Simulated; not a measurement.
# As2Ge2Nb2, PBEsol: a self-consistent calculation at fixed positions

Program: an electronic-structure code (development build), plane waves with its own PAW datasets. The cell is a known structure type with other elements put in, at an estimated volume. It was generated, and needn't be a real material.

## Input

Lengths are in Å, energies in eV and positions fractional. Keys for the starting density, mixing and convergence are left out.

```yaml
crystal:
  lattice:
    - [3.538708, 0.0, 0.0]
    - [0.0, 3.538708, 0.0]
    - [0.0, 0.0, 8.00761]
  atoms:
    - { symbol: As, position: [0.25, 0.25, 0.6117] }
    - { symbol: As, position: [0.75, 0.75, 0.3883] }
    - { symbol: Ge, position: [0.75, 0.25, 0.0] }
    - { symbol: Ge, position: [0.25, 0.75, 0.0] }
    - { symbol: Nb, position: [0.25, 0.25, 0.2558] }
    - { symbol: Nb, position: [0.75, 0.75, 0.7442] }
kpoints:
  mp_grid: { grid: [5, 5, 3], shift: [0.5, 0.5, 0.0] }
magnetization:
  spin_polarized: false
scf:
  occupations: { method: fermi_dirac }
  lower_state_search: "off"
hamiltonian:
  pseudopotentials: { kind: paw }
  xc: pbesol
basis:
  ecutwfc: 420
```

## Result

- Free energy: -27127.1366 eV per cell, -4521.1894 eV per atom (its zero depends on the PAW datasets)
- Energy extrapolated to zero smearing: -27127.1127 eV per cell
- Valence electrons: 84
- k-points at the start of the run: 12
- Spin: not polarised

Electrons near each atom are the smooth valence density's integral over a sphere (radii in Å: As 1.40, Ge 1.40, Nb 1.40). The spheres may overlap, only waves up to 11 Å⁻¹ are summed, and the values aren't ionic charges.

| Atom | Electrons |
|---|---|
| As 1 | 14.21 |
| As 2 | 14.21 |
| Ge 3 | 13.45 |
| Ge 4 | 13.45 |
| Nb 5 | 11.43 |
| Nb 6 | 11.43 |

Long-wave Fourier components of the smooth valence density, as its integral over the cell times exp(-iG·r), in electrons:

| h k l | d, Å | Re | Im |
|---|---|---|---|
| 0 0 1 | 8.008 | 3.95 | 0.00 |
| 0 0 2 | 4.004 | 8.57 | 0.00 |
| 0 1 1 | 3.237 | -1.09 | 0.00 |
| 0 1 -1 | 3.237 | 1.09 | 0.00 |
| 1 0 1 | 3.237 | -1.09 | 0.00 |
| 1 0 -1 | 3.237 | 1.09 | 0.00 |
| 0 0 3 | 2.669 | 28.6 | 0.00 |
| 0 1 2 | 2.651 | -17.4 | 0.00 |
| 0 1 -2 | 2.651 | 17.4 | 0.00 |
| 1 0 2 | 2.651 | -17.4 | 0.00 |
| 1 0 -2 | 2.651 | 17.4 | 0.00 |
| 1 1 0 | 2.502 | -11.0 | 0.00 |
| 1 -1 0 | 2.502 | 11.0 | 0.00 |
| 1 1 1 | 2.388 | 30.0 | 0.00 |

This state isn't known to be the ground state.
